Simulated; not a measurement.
# Mo2K4N8, r2SCAN: a self-consistent calculation at fixed positions

Program: an electronic-structure code (development build), plane waves with its own PAW datasets. The cell is a known structure type with other elements put in, at an estimated volume. It was generated, and needn't be a real material.

## Input

Lengths are in Å, energies in eV and positions fractional. Keys for the starting density, mixing and convergence are left out.

```yaml
crystal:
  lattice:
    - [0.0, 6.117438, 0.0]
    - [6.210995, -3.058719, 0.0]
    - [3.293276, 0.0, -6.830716]
  atoms:
    - { symbol: Mo, position: [0.17558, 0.35116, 0.77329] }
    - { symbol: Mo, position: [0.82442, 0.64884, 0.22671] }
    - { symbol: K, position: [0.8453, 0.6906, 0.745] }
    - { symbol: K, position: [0.1547, 0.3094, 0.255] }
    - { symbol: K, position: [0.5094, 0.0188, 0.7648] }
    - { symbol: K, position: [0.4906, 0.9812, 0.2352] }
    - { symbol: "N", position: [0.3333, 0.6666, 0.6176] }
    - { symbol: "N", position: [0.6667, 0.3334, 0.3824] }
    - { symbol: "N", position: [0.0878, 0.1756, 0.6382] }
    - { symbol: "N", position: [0.9122, 0.8244, 0.3618] }
    - { symbol: "N", position: [0.3764, 0.286, 0.9215] }
    - { symbol: "N", position: [0.0904, 0.714, 0.0785] }
    - { symbol: "N", position: [0.6236, 0.714, 0.0785] }
    - { symbol: "N", position: [0.9096, 0.286, 0.9215] }
kpoints:
  mp_grid: { grid: [4, 3, 3], shift: [0.0, 0.5, 0.0] }
magnetization:
  spin_polarized: false
scf:
  occupations: { method: fermi_dirac }
  lower_state_search: "off"
hamiltonian:
  pseudopotentials: { kind: paw }
  xc: r2scan
basis:
  ecutwfc: 500
```

## Result

- Free energy: -19173.5992 eV per cell, -1369.5428 eV per atom (its zero depends on the PAW datasets)
- Energy extrapolated to zero smearing: -19173.2619 eV per cell
- Valence electrons: 104
- k-points at the start of the run: 19
- Spin: not polarised

Electrons near each atom are the smooth valence density's integral over a sphere (radii in Å: Mo 1.40, K 1.40, N 1.02). The spheres may overlap, only waves up to 11 Å⁻¹ are summed, and the values aren't ionic charges.

| Atom | Electrons |
|---|---|
| Mo 1 | 14.66 |
| Mo 2 | 14.66 |
| K 3 | 7.88 |
| K 4 | 7.88 |
| K 5 | 7.87 |
| K 6 | 7.87 |
| N 7 | 4.73 |
| N 8 | 4.73 |
| N 9 | 4.75 |
| N 10 | 4.75 |
| N 11 | 4.81 |
| N 12 | 4.81 |
| N 13 | 4.81 |
| N 14 | 4.81 |

Long-wave Fourier components of the smooth valence density, as its integral over the cell times exp(-iG·r), in electrons:

| h k l | d, Å | Re | Im |
|---|---|---|---|
| 0 0 1 | 6.831 | 8.06 | 0.00 |
| 0 1 1 | 5.712 | 12.2 | 0.00 |
| 0 1 0 | 5.595 | -8.76 | 0.00 |
| 1 0 0 | 5.368 | 8.12 | 0.00 |
| 1 -1 0 | 5.368 | 8.12 | 0.00 |
| 1 0 1 | 4.726 | 15.0 | 0.00 |
| 1 -1 -1 | 4.726 | 15.0 | 0.00 |
| 1 0 -1 | 3.849 | -15.0 | 0.00 |
| 1 -1 1 | 3.849 | -15.0 | 0.00 |
| 0 1 2 | 3.721 | 18.1 | 0.00 |
| 0 1 -1 | 3.625 | -15.6 | 0.00 |
| 0 0 2 | 3.415 | -30.7 | 0.00 |
| 1 1 1 | 3.411 | -10.8 | 0.00 |
| 1 -2 -1 | 3.411 | -10.8 | 0.00 |

This state isn't known to be the ground state.
